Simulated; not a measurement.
# NaBa2ReO6, RPBE: a self-consistent calculation at fixed positions

Program: an electronic-structure code (development build), plane waves with its own PAW datasets. The cell is strained, with displaced atoms. It was generated, and needn't be a real material.

## Input

Lengths are in Å, energies in eV and positions fractional. Keys for the starting density, mixing and convergence are left out.

```yaml
crystal:
  lattice:
    - [-0.019622, 4.175163, 4.217183]
    - [4.199265, -0.027482, 4.225043]
    - [4.170918, 4.154677, 0.000865]
  atoms:
    - { symbol: Na, position: [0.50503, 0.478325, 0.508618] }
    - { symbol: Ba, position: [0.240059, 0.271025, 0.252149] }
    - { symbol: Ba, position: [0.75425, 0.732682, 0.743024] }
    - { symbol: Re, position: [0.985975, 0.017522, 0.98357] }
    - { symbol: O, position: [0.789133, 0.229499, 0.211707] }
    - { symbol: O, position: [0.205881, 0.811483, 0.236938] }
    - { symbol: O, position: [0.206147, 0.788872, 0.767426] }
    - { symbol: O, position: [0.780857, 0.231423, 0.759274] }
    - { symbol: O, position: [0.222361, 0.227689, 0.779507] }
    - { symbol: O, position: [0.761728, 0.810304, 0.212137] }
kpoints:
  mp_grid: { grid: [4, 4, 4], shift: [0.5, 0.5, 0.5] }
magnetization:
  spin_polarized: false
scf:
  occupations: { method: gaussian, width: 0.0454 }
  lower_state_search: "off"
hamiltonian:
  pseudopotentials: { kind: paw }
  xc: rpbe
basis:
  ecutwfc: 420
```

## Result

- Free energy: -27711.0693 eV per cell, -2771.1069 eV per atom (its zero depends on the PAW datasets)
- Energy extrapolated to zero smearing: -27711.0693 eV per cell
- Valence electrons: 80
- k-points at the start of the run: 32
- Spin: not polarised

Electrons near each atom are the smooth valence density's integral over a sphere (radii in Å: Na 1.40, Ba 1.40, Re 1.40, O 0.95). The spheres may overlap, only waves up to 11 Å⁻¹ are summed, and the values aren't ionic charges.

| Atom | Electrons |
|---|---|
| Na 1 | 8.54 |
| Ba 2 | 7.35 |
| Ba 3 | 7.35 |
| Re 4 | 15.28 |
| O 5 | 5.76 |
| O 6 | 5.67 |
| O 7 | 5.73 |
| O 8 | 5.81 |
| O 9 | 5.74 |
| O 10 | 5.76 |

Long-wave Fourier components of the smooth valence density, as its integral over the cell times exp(-iG·r), in electrons:

| h k l | d, Å | Re | Im |
|---|---|---|---|
| 0 1 0 | 4.872 | 9.55 | -3.05 |
| 1 0 0 | 4.860 | 10.8 | 1.34 |
| 1 1 1 | 4.829 | 8.30 | 0.30 |
| 0 0 1 | 4.828 | 8.03 | 1.69 |
| 1 1 0 | 4.221 | 18.3 | -0.29 |
| 0 1 1 | 4.195 | 18.0 | -1.86 |
| 1 0 1 | 4.178 | 17.7 | 2.09 |
| 1 2 1 | 2.978 | 12.9 | 0.81 |
| 1 -1 0 | 2.977 | 13.8 | 0.15 |
| 1 0 -1 | 2.972 | 13.5 | 0.54 |
| 0 1 -1 | 2.972 | 13.4 | 0.73 |
| 2 1 1 | 2.967 | 12.7 | 2.35 |
| 1 1 2 | 2.943 | 12.3 | 1.36 |
| 1 2 0 | 2.547 | -0.37 | -2.02 |

This state isn't known to be the ground state.
